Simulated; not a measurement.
# Ni4As4S4Nb4Ge2Zn2Se8, PBE: a self-consistent calculation at fixed positions

Program: an electronic-structure code (development build), plane waves with its own PAW datasets. The cell is a stack of two films. It was generated, and needn't be a real material.

## Input

Lengths are in Å, energies in eV and positions fractional. Keys for the starting density, mixing and convergence are left out.

```yaml
crystal:
  lattice:
    - [5.894357, 0.072895, 0.174794]
    - [0.072895, 5.828179, -0.017721]
    - [0.536349, -0.054377, 18.170532]
  atoms:
    - { symbol: Ni, position: [0.420753, 0.149164, 0.231494] }
    - { symbol: Ni, position: [0.929747, 0.683523, 0.245771] }
    - { symbol: Ni, position: [0.448081, 0.638652, 0.07242] }
    - { symbol: Ni, position: [0.943811, 0.189565, 0.077777] }
    - { symbol: As, position: [0.028313, 0.764347, 0.127386] }
    - { symbol: As, position: [0.558742, 0.020616, 0.038951] }
    - { symbol: As, position: [0.793068, 0.241526, 0.202154] }
    - { symbol: As, position: [0.309899, 0.510716, 0.281069] }
    - { symbol: S, position: [0.86632, 0.54775, 0.045935] }
    - { symbol: S, position: [0.284607, 0.264476, 0.124526] }
    - { symbol: S, position: [0.019521, 0.059187, 0.281813] }
    - { symbol: S, position: [0.510229, 0.753056, 0.20414] }
    - { symbol: Nb, position: [0.918807, 0.878996, 0.539646] }
    - { symbol: Nb, position: [0.416735, 0.442355, 0.862122] }
    - { symbol: Nb, position: [0.408199, 0.441378, 0.52523] }
    - { symbol: Nb, position: [0.966892, 0.89642, 0.852027] }
    - { symbol: Ge, position: [0.934894, 0.470598, 0.375305] }
    - { symbol: Ge, position: [0.457514, 0.93934, 0.700535] }
    - { symbol: Zn, position: [0.39985, 0.921933, 0.387897] }
    - { symbol: Zn, position: [0.914872, 0.392579, 0.694422] }
    - { symbol: Se, position: [0.152019, 0.681103, 0.61907] }
    - { symbol: Se, position: [0.681994, 0.190625, 0.933667] }
    - { symbol: Se, position: [0.155106, 0.16864, 0.454422] }
    - { symbol: Se, position: [0.679062, 0.686132, 0.770974] }
    - { symbol: Se, position: [0.696688, 0.160153, 0.62522] }
    - { symbol: Se, position: [0.203492, 0.706659, 0.919632] }
    - { symbol: Se, position: [0.681277, 0.670129, 0.459771] }
    - { symbol: Se, position: [0.155311, 0.186012, 0.767218] }
kpoints:
  mp_grid: { grid: [3, 3, 1], shift: [0.0, 0.5, 0.5] }
magnetization:
  spin_polarized: false
scf:
  occupations: { method: fermi_dirac, width: 0.0111 }
  lower_state_search: "off"
hamiltonian:
  pseudopotentials: { kind: paw }
  xc: pbe
basis:
  ecutwfc: 420
```

## Result

- Free energy: -123577.3649 eV per cell, -4413.4773 eV per atom (its zero depends on the PAW datasets)
- Energy extrapolated to zero smearing: -123577.3591 eV per cell
- Valence electrons: 388
- k-points at the start of the run: 5
- Spin: not polarised

Electrons near each atom are the smooth valence density's integral over a sphere (radii in Å: Ni 1.38, As 1.40, S 1.32, Nb 1.40, Ge 1.40, Zn 1.40, Se 1.40). The spheres may overlap, only waves up to 11 Å⁻¹ are summed, and the values aren't ionic charges.

| Atom | Electrons |
|---|---|
| Ni 1 | 17.80 |
| Ni 2 | 17.63 |
| Ni 3 | 17.35 |
| Ni 4 | 17.72 |
| As 5 | 14.10 |
| As 6 | 14.05 |
| As 7 | 14.03 |
| As 8 | 14.04 |
| S 9 | 5.42 |
| S 10 | 5.30 |
| S 11 | 5.32 |
| S 12 | 5.29 |
| Nb 13 | 11.46 |
| Nb 14 | 11.49 |
| Nb 15 | 11.28 |
| Nb 16 | 11.50 |
| Ge 17 | 12.76 |
| Ge 18 | 12.96 |
| Zn 19 | 11.11 |
| Zn 20 | 11.45 |
| Se 21 | 15.26 |
| Se 22 | 15.22 |
| Se 23 | 15.18 |
| Se 24 | 15.20 |
| Se 25 | 15.25 |
| Se 26 | 15.64 |
| Se 27 | 15.44 |
| Se 28 | 15.19 |

Long-wave Fourier components of the smooth valence density, as its integral over the cell times exp(-iG·r), in electrons:

| h k l | d, Å | Re | Im |
|---|---|---|---|
| 0 0 1 | 18.146 | 13.5 | -21.0 |
| 0 0 2 | 9.073 | -16.8 | -26.0 |
| 0 0 3 | 6.049 | -14.8 | -6.66 |
| 1 0 0 | 5.885 | 9.09 | 1.39 |
| 0 1 0 | 5.827 | -0.36 | 6.39 |
| 1 0 1 | 5.698 | -15.2 | 0.11 |
| 0 1 -1 | 5.559 | 13.8 | -14.9 |
| 0 1 1 | 5.536 | 4.98 | 6.10 |
| 1 0 -1 | 5.503 | -4.36 | 12.2 |
| 1 0 2 | 5.077 | 7.03 | 1.53 |
| 0 1 -2 | 4.919 | 11.3 | 20.9 |
| 0 1 2 | 4.887 | -1.13 | -6.04 |
| 1 0 -2 | 4.809 | -28.1 | 11.2 |
| 0 0 4 | 4.537 | 12.5 | 5.72 |

This state isn't known to be the ground state.
